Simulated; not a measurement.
# Se8Hg6Sn2Ag4Cd2Ru4, r2SCAN: a self-consistent calculation at fixed positions

Program: an electronic-structure code (development build), plane waves with its own PAW datasets. The cell is a stack of two films. It was generated, and needn't be a real material.

## Input

Lengths are in Å, energies in eV and positions fractional. Keys for the starting density, mixing and convergence are left out.

```yaml
crystal:
  lattice:
    - [8.020951, -0.062218, -0.028549]
    - [0.05647, -7.049325, -0.132635]
    - [-0.041138, 0.210576, 11.602452]
  atoms:
    - { symbol: Se, position: [0.998066, 0.654843, 0.101587] }
    - { symbol: Se, position: [0.487705, 0.198803, 0.557029] }
    - { symbol: Hg, position: [0.986447, 0.101818, 0.099536] }
    - { symbol: Hg, position: [0.481182, 0.566119, 0.548445] }
    - { symbol: Se, position: [0.237912, 0.66477, 0.448785] }
    - { symbol: Se, position: [0.238294, 0.188948, 0.217151] }
    - { symbol: Se, position: [0.734877, 0.665929, 0.449359] }
    - { symbol: Se, position: [0.723611, 0.188101, 0.210413] }
    - { symbol: Sn, position: [0.984919, 0.597879, 0.555264] }
    - { symbol: Sn, position: [0.49367, 0.068809, 0.117534] }
    - { symbol: Ag, position: [0.241583, 0.05824, 0.428384] }
    - { symbol: Ag, position: [0.243341, 0.550689, 0.229422] }
    - { symbol: Ag, position: [0.728832, 0.063516, 0.427249] }
    - { symbol: Ag, position: [0.738802, 0.561002, 0.221741] }
    - { symbol: Se, position: [0.989882, 0.186732, 0.541333] }
    - { symbol: Se, position: [0.47484, 0.688896, 0.111404] }
    - { symbol: Cd, position: [0.609527, 0.454913, 0.747328] }
    - { symbol: Cd, position: [0.086166, 0.940083, 0.749842] }
    - { symbol: Hg, position: [0.276108, 0.622933, 0.906307] }
    - { symbol: Hg, position: [0.768222, 0.774405, 0.909479] }
    - { symbol: Hg, position: [0.932673, 0.274109, 0.912793] }
    - { symbol: Hg, position: [0.419166, 0.118836, 0.90932] }
    - { symbol: Ru, position: [0.475487, 0.825663, 0.739921] }
    - { symbol: Ru, position: [0.968128, 0.5914, 0.751196] }
    - { symbol: Ru, position: [0.712224, 0.061626, 0.768218] }
    - { symbol: Ru, position: [0.207722, 0.337311, 0.744231] }
kpoints:
  mp_grid: { grid: [3, 3, 2], shift: [0.5, 0.0, 0.0] }
magnetization:
  spin_polarized: false
scf:
  occupations: { method: fermi_dirac, width: 0.0118 }
  lower_state_search: "off"
hamiltonian:
  pseudopotentials: { kind: paw }
  xc: r2scan
basis:
  ecutwfc: 500
```

## Result

- Free energy: -209374.3233 eV per cell, -8052.8586 eV per atom (its zero depends on the PAW datasets)
- Energy extrapolated to zero smearing: -209374.3195 eV per cell
- Valence electrons: 456
- k-points at the start of the run: 10
- Spin: not polarised

Electrons near each atom are the smooth valence density's integral over a sphere (radii in Å: Se 1.40, Hg 1.40, Sn 1.40, Ag 1.40, Cd 1.40, Ru 1.40). The spheres may overlap, only waves up to 11 Å⁻¹ are summed, and the values aren't ionic charges.

| Atom | Electrons |
|---|---|
| Se 1 | 14.95 |
| Se 2 | 14.99 |
| Hg 3 | 18.70 |
| Hg 4 | 18.88 |
| Se 5 | 15.27 |
| Se 6 | 15.21 |
| Se 7 | 15.22 |
| Se 8 | 15.31 |
| Sn 9 | 12.60 |
| Sn 10 | 12.53 |
| Ag 11 | 18.04 |
| Ag 12 | 18.15 |
| Ag 13 | 18.00 |
| Ag 14 | 18.06 |
| Se 15 | 14.96 |
| Se 16 | 15.05 |
| Cd 17 | 18.74 |
| Cd 18 | 18.68 |
| Hg 19 | 18.52 |
| Hg 20 | 18.58 |
| Hg 21 | 18.62 |
| Hg 22 | 18.68 |
| Ru 23 | 14.82 |
| Ru 24 | 15.25 |
| Ru 25 | 14.84 |
| Ru 26 | 14.76 |

Long-wave Fourier components of the smooth valence density, as its integral over the cell times exp(-iG·r), in electrons:

| h k l | d, Å | Re | Im |
|---|---|---|---|
| 0 0 1 | 11.596 | 4.43 | 29.5 |
| 1 0 0 | 8.020 | -1.63 | -0.89 |
| 0 1 0 | 7.045 | -8.57 | -1.22 |
| 1 0 -1 | 6.617 | 15.7 | 3.54 |
| 1 0 1 | 6.576 | 10.4 | 2.76 |
| 0 1 -1 | 6.122 | 15.9 | 3.67 |
| 0 1 1 | 5.925 | 1.19 | 2.13 |
| 0 0 2 | 5.798 | -15.5 | -5.78 |
| 1 1 0 | 5.334 | -1.12 | -0.81 |
| 1 -1 0 | 5.253 | 1.62 | 14.5 |
| 1 1 -1 | 4.907 | -10.5 | 0.17 |
| 1 -1 1 | 4.827 | -8.79 | 18.6 |
| 1 1 1 | 4.788 | -19.1 | -1.50 |
| 1 -1 -1 | 4.744 | -18.2 | 12.0 |

This state isn't known to be the ground state.
